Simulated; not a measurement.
# VAs2Ni2O8, r2SCAN: a self-consistent calculation at fixed positions

Program: an electronic-structure code (development build), plane waves with its own PAW datasets. The cell is a known structure type with other elements put in, at an estimated volume. It was generated, and needn't be a real material.

## Input

Lengths are in Å, energies in eV and positions fractional. Keys for the starting density, mixing and convergence are left out.

```yaml
crystal:
  lattice:
    - [4.63217924, 0.0, 0.0]
    - [-2.31609011, 4.01158884, 0.0]
    - [-2.31609011, 1.33719661, 7.37214404]
  atoms:
    - { symbol: V, position: [0.0, 0.0, 0.0] }
    - { symbol: As, position: [0.427, 0.573, 0.281] }
    - { symbol: As, position: [0.573, 0.427, 0.719] }
    - { symbol: Ni, position: [0.167, 0.833, 0.501] }
    - { symbol: Ni, position: [0.833, 0.167, 0.499] }
    - { symbol: O, position: [0.355, 0.645, 0.065] }
    - { symbol: O, position: [0.645, 0.355, 0.935] }
    - { symbol: O, position: [0.441, 0.215, 0.339] }
    - { symbol: O, position: [0.785, 0.887, 0.339] }
    - { symbol: O, position: [0.113, 0.559, 0.339] }
    - { symbol: O, position: [0.559, 0.785, 0.661] }
    - { symbol: O, position: [0.215, 0.113, 0.661] }
    - { symbol: O, position: [0.887, 0.441, 0.661] }
kpoints:
  mp_grid: { grid: [5, 5, 3], shift: [0.5, 0.5, 0.5] }
magnetization:
  spin_polarized: false
scf:
  occupations: { method: fermi_dirac }
  lower_state_search: "off"
hamiltonian:
  pseudopotentials: { kind: paw }
  xc: r2scan
basis:
  ecutwfc: 500
```

## Result

- Free energy: -28872.9736 eV per cell, -2220.9980 eV per atom (its zero depends on the PAW datasets)
- Energy extrapolated to zero smearing: -28872.7251 eV per cell
- Valence electrons: 127
- k-points at the start of the run: 38
- Spin: not polarised

Electrons near each atom are the smooth valence density's integral over a sphere (radii in Å: V 1.40, As 1.40, Ni 1.38, O 0.95). The spheres may overlap, only waves up to 11 Å⁻¹ are summed, and the values aren't ionic charges.

| Atom | Electrons |
|---|---|
| V 1 | 11.29 |
| As 2 | 18.21 |
| As 3 | 18.21 |
| Ni 4 | 18.60 |
| Ni 5 | 18.60 |
| O 6 | 5.87 |
| O 7 | 5.87 |
| O 8 | 5.97 |
| O 9 | 5.97 |
| O 10 | 5.97 |
| O 11 | 5.97 |
| O 12 | 5.97 |
| O 13 | 5.97 |

Long-wave Fourier components of the smooth valence density, as its integral over the cell times exp(-iG·r), in electrons:

| h k l | d, Å | Re | Im |
|---|---|---|---|
| 0 0 1 | 7.372 | -35.1 | 0.00 |
| 0 1 0 | 3.947 | -1.62 | 0.00 |
| 1 0 0 | 3.947 | -1.62 | 0.00 |
| 1 -1 -1 | 3.947 | -1.62 | 0.00 |
| 0 1 1 | 3.771 | 5.43 | 0.00 |
| 1 -1 0 | 3.771 | 5.43 | 0.00 |
| 1 0 -1 | 3.771 | 5.43 | 0.00 |
| 0 0 2 | 3.686 | 12.2 | 0.00 |
| 0 1 -1 | 3.247 | -19.3 | 0.00 |
| 1 0 1 | 3.247 | -19.3 | 0.00 |
| 1 -1 -2 | 3.247 | -19.3 | 0.00 |
| 0 1 2 | 2.971 | 35.7 | 0.00 |
| 1 0 -2 | 2.971 | 35.7 | 0.00 |
| 1 -1 1 | 2.971 | 35.7 | 0.00 |

This state isn't known to be the ground state.
